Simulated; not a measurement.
# Au2Bi4, PBE: a self-consistent calculation at fixed positions

Program: an electronic-structure code (development build), plane waves with its own PAW datasets. The cell is a known structure type with other elements put in, then strained and with its atoms displaced. It was generated, and needn't be a real material.

## Input

Lengths are in Å, energies in eV and positions fractional. Keys for the starting density, mixing and convergence are left out.

```yaml
crystal:
  lattice:
    - [0.026745, 0.103987, 5.650671]
    - [3.651134, -3.642733, 2.775266]
    - [3.63597, 3.654314, -2.740594]
  atoms:
    - { symbol: Au, position: [0.185264, 0.015076, 0.995012] }
    - { symbol: Au, position: [0.761776, 0.997213, 0.000424] }
    - { symbol: Bi, position: [0.665595, 0.509883, 0.826227] }
    - { symbol: Bi, position: [0.217003, 0.116885, 0.475925] }
    - { symbol: Bi, position: [0.307398, 0.545119, 0.186572] }
    - { symbol: Bi, position: [0.856255, 0.822549, 0.512308] }
kpoints:
  mp_grid: { grid: [4, 4, 4], shift: [0.0, 0.0, 0.0] }
magnetization:
  spin_polarized: false
scf:
  occupations: { method: fermi_dirac }
  lower_state_search: "off"
hamiltonian:
  pseudopotentials: { kind: paw }
  xc: pbe
basis:
  ecutwfc: 420
```

## Result

- Free energy: -75883.2493 eV per cell, -12647.2082 eV per atom (its zero depends on the PAW datasets)
- Energy extrapolated to zero smearing: -75883.1898 eV per cell
- Valence electrons: 98
- k-points at the start of the run: 36
- Spin: not polarised

Electrons near each atom are the smooth valence density's integral over a sphere (radii in Å: Au 1.40, Bi 1.40). The spheres may overlap, only waves up to 11 Å⁻¹ are summed, and the values aren't ionic charges.

| Atom | Electrons |
|---|---|
| Au 1 | 18.05 |
| Au 2 | 17.99 |
| Bi 3 | 12.77 |
| Bi 4 | 12.85 |
| Bi 5 | 12.80 |
| Bi 6 | 12.80 |

Long-wave Fourier components of the smooth valence density, as its integral over the cell times exp(-iG·r), in electrons:

| h k l | d, Å | Re | Im |
|---|---|---|---|
| 0 0 1 | 5.199 | 18.6 | -0.80 |
| 0 1 0 | 5.184 | 22.8 | 5.43 |
| 1 0 0 | 4.570 | 6.78 | -1.72 |
| 1 1 0 | 4.484 | 6.74 | 0.11 |
| 1 0 -1 | 4.444 | 13.6 | 4.54 |
| 1 1 -1 | 4.412 | 5.39 | 0.20 |
| 0 1 -1 | 3.699 | 7.78 | -1.59 |
| 0 1 1 | 3.643 | 8.44 | -2.32 |
| 1 0 1 | 2.897 | -17.2 | 1.91 |
| 1 -1 0 | 2.881 | 24.7 | -3.36 |
| 1 1 1 | 2.862 | 24.6 | -1.24 |
| 1 -1 -1 | 2.836 | -16.6 | 4.22 |
| 2 1 -1 | 2.824 | 8.85 | -9.47 |
| 1 2 0 | 2.817 | -20.2 | 0.43 |

This state isn't known to be the ground state.
